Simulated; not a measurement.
# K4Sn2Cd2, HSE06: a self-consistent calculation at fixed positions

Program: an electronic-structure code (development build), plane waves with its own PAW datasets. The cell is a known structure type with other elements put in, then strained and with its atoms displaced. It was generated, and needn't be a real material.

## Input

Lengths are in Å, energies in eV and positions fractional. Keys for the starting density, mixing and convergence are left out.

```yaml
crystal:
  lattice:
    - [-6.452565, -0.00137, 0.056316]
    - [-0.048678, -4.323023, 5.476044]
    - [-0.046853, 4.294452, 5.45361]
  atoms:
    - { symbol: K, position: [0.764146, 0.310495, 0.994754] }
    - { symbol: K, position: [0.233758, 0.992879, 0.338864] }
    - { symbol: K, position: [0.755899, 0.973639, 0.693537] }
    - { symbol: K, position: [0.28963, 0.693123, 0.929253] }
    - { symbol: Sn, position: [0.737584, 0.779854, 0.216329] }
    - { symbol: Sn, position: [0.312014, 0.253594, 0.768131] }
    - { symbol: Cd, position: [0.015858, 0.451113, 0.468052] }
    - { symbol: Cd, position: [0.516735, 0.536696, 0.516996] }
kpoints:
  mp_grid: { grid: [2, 2, 2], shift: [0, 0, 0] }
magnetization:
  spin_polarized: false
scf:
  occupations: { method: fermi_dirac }
hamiltonian:
  pseudopotentials: { kind: paw }
  xc: hse06
basis:
  ecutwfc: 420
```

## Result

The hybrid ran on the mesh above. Its free energy and density were then corrected to a 3×3×3 mesh, by adding the change that a PBE run showed between the two meshes.

- Free energy: -34728.8060 eV per cell, -4341.1008 eV per atom (its zero depends on the PAW datasets)
- Valence electrons: 104
- k-points at the start of the run: 8
- Spin: not polarised

Electrons near each atom are the smooth valence density's integral over a sphere (radii in Å: K 1.40, Sn 1.40, Cd 1.40). The spheres may overlap, only waves up to 11 Å⁻¹ are summed, and the values aren't ionic charges.

| Atom | Electrons |
|---|---|
| K 1 | 7.83 |
| K 2 | 7.82 |
| K 3 | 7.83 |
| K 4 | 7.83 |
| Sn 5 | 12.21 |
| Sn 6 | 12.27 |
| Cd 7 | 18.64 |
| Cd 8 | 18.79 |

Long-wave Fourier components of the smooth valence density, as its integral over the cell times exp(-iG·r), in electrons:

| h k l | d, Å | Re | Im |
|---|---|---|---|
| 0 1 0 | 6.784 | -23.5 | 0.10 |
| 0 0 1 | 6.750 | -24.1 | 2.71 |
| 1 0 0 | 6.452 | -5.84 | 1.23 |
| 0 1 1 | 5.464 | 40.5 | -0.40 |
| 1 1 0 | 4.701 | -8.95 | -5.64 |
| 1 0 1 | 4.689 | 9.36 | -6.46 |
| 1 -1 0 | 4.649 | 12.0 | 9.42 |
| 1 0 -1 | 4.640 | -12.7 | 12.5 |
| 0 1 -1 | 4.309 | 4.86 | 2.38 |
| 1 1 1 | 4.206 | -6.34 | 14.7 |
| 1 -1 -1 | 4.134 | -4.26 | -8.24 |
| 1 1 -1 | 3.584 | 20.9 | 1.34 |
| 1 -1 1 | 3.583 | -13.7 | -2.35 |
| 0 2 0 | 3.392 | 10.1 | 8.09 |

This state isn't known to be the ground state.
